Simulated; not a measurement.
# Te16V12, a composed functional: a self-consistent calculation at fixed positions

Program: an electronic-structure code (development build), plane waves with its own PAW datasets. The cell is a slab in vacuum. It was generated, and needn't be a real material.

## Input

Lengths are in Å, energies in eV and positions fractional. Keys for the starting density, mixing and convergence are left out.

```yaml
crystal:
  lattice:
    - [7.358773, 0.0, 0.0]
    - [-0.888196, -3.646376, 0.0]
    - [0.0, 0.0, 39.75454696]
  atoms:
    - { symbol: Te, position: [0.527994, 0.266718, 0.29239449] }
    - { symbol: Te, position: [0.945415, 0.392028, 0.45104847] }
    - { symbol: Te, position: [0.367057, 0.675662, 0.60392289] }
    - { symbol: Te, position: [0.799212, 0.734386, 0.76538878] }
    - { symbol: Te, position: [0.02539, 0.002651, 0.28077174] }
    - { symbol: Te, position: [0.472775, 0.184199, 0.43196528] }
    - { symbol: Te, position: [0.893786, 0.351294, 0.5956505] }
    - { symbol: Te, position: [0.334906, 0.594694, 0.74472348] }
    - { symbol: V, position: [0.047104, 0.038905, 0.21381202] }
    - { symbol: V, position: [0.480232, 0.221289, 0.36459532] }
    - { symbol: V, position: [0.890386, 0.343983, 0.52190364] }
    - { symbol: V, position: [0.340718, 0.542305, 0.68490607] }
    - { symbol: Te, position: [0.369405, 0.610027, 0.22519831] }
    - { symbol: Te, position: [0.794035, 0.848787, 0.37303104] }
    - { symbol: Te, position: [0.226093, 0.050102, 0.52667658] }
    - { symbol: Te, position: [0.620005, 0.163801, 0.68100491] }
    - { symbol: Te, position: [0.801057, 0.417756, 0.21581103] }
    - { symbol: Te, position: [0.250318, 0.612862, 0.36577763] }
    - { symbol: Te, position: [0.607752, 0.756497, 0.52079445] }
    - { symbol: Te, position: [0.071671, 0.980454, 0.67257773] }
    - { symbol: V, position: [0.884375, 0.428673, 0.32274525] }
    - { symbol: V, position: [0.266408, 0.514696, 0.47825115] }
    - { symbol: V, position: [0.749659, 0.796442, 0.62993946] }
    - { symbol: V, position: [0.125067, 0.947755, 0.78618798] }
    - { symbol: V, position: [0.69574, 0.750295, 0.26273696] }
    - { symbol: V, position: [0.061082, 0.962129, 0.41468928] }
    - { symbol: V, position: [0.540015, 0.177128, 0.56844782] }
    - { symbol: V, position: [0.943959, 0.325063, 0.72633828] }
kpoints:
  mp_grid: { grid: [3, 5, 1], shift: [0.0, 0.0, 0.0] }
magnetization:
  spin_polarized: false
scf:
  occupations: { method: fermi_dirac, width: 0.0101 }
  lower_state_search: "off"
hamiltonian:
  pseudopotentials: { kind: paw }
  xc: { exchange: r2scan, correlation: pbesol }
efield:
  axis: 3
  dipole_correction: true
  amplitude: 0.296
basis:
  ecutwfc: 500
```

## Result

- Free energy: -147114.2914 eV per cell, -5254.0818 eV per atom (its zero depends on the PAW datasets)
- Energy extrapolated to zero smearing: -147114.2879 eV per cell
- Valence electrons: 412
- k-points at the start of the run: 8
- Spin: not polarised

Electrons near each atom are the smooth valence density's integral over a sphere (radii in Å: Te 1.40, V 1.40). The spheres may overlap, only waves up to 11 Å⁻¹ are summed, and the values aren't ionic charges.

| Atom | Electrons |
|---|---|
| Te 1 | 14.37 |
| Te 2 | 14.39 |
| Te 3 | 14.23 |
| Te 4 | 14.29 |
| Te 5 | 14.32 |
| Te 6 | 14.13 |
| Te 7 | 14.30 |
| Te 8 | 14.25 |
| V 9 | 11.99 |
| V 10 | 12.17 |
| V 11 | 11.83 |
| V 12 | 12.20 |
| Te 13 | 14.10 |
| Te 14 | 14.28 |
| Te 15 | 14.24 |
| Te 16 | 14.23 |
| Te 17 | 14.38 |
| Te 18 | 14.33 |
| Te 19 | 14.29 |
| Te 20 | 14.25 |
| V 21 | 11.93 |
| V 22 | 12.02 |
| V 23 | 12.07 |
| V 24 | 11.79 |
| V 25 | 12.61 |
| V 26 | 12.21 |
| V 27 | 12.21 |
| V 28 | 11.93 |

Long-wave Fourier components of the smooth valence density, as the integral over the cell of the density times exp(-iG·r), in electrons:

| h k l | d, Å | Re | Im |
|---|---|---|---|
| 0 0 1 | 39.755 | -197 | -14.7 |
| 0 0 2 | 19.877 | -74.8 | -6.85 |
| 0 0 3 | 13.252 | 33.4 | 9.69 |
| 0 0 4 | 9.939 | 56.7 | 12.0 |
| 0 0 5 | 7.951 | 11.6 | 1.82 |
| 1 0 0 | 7.150 | 15.0 | 9.22 |
| 1 0 1 | 7.037 | 19.4 | 0.44 |
| 1 0 -1 | 7.037 | -6.17 | -0.64 |
| 1 0 2 | 6.728 | -8.44 | -3.78 |
| 1 0 -2 | 6.728 | -25.7 | -24.2 |
| 0 0 6 | 6.626 | -34.3 | -27.9 |
| 1 0 3 | 6.292 | -42.4 | -4.29 |
| 1 0 -3 | 6.292 | 17.1 | 32.1 |
| 1 0 4 | 5.804 | 35.6 | 7.69 |

This state isn't known to be the ground state.
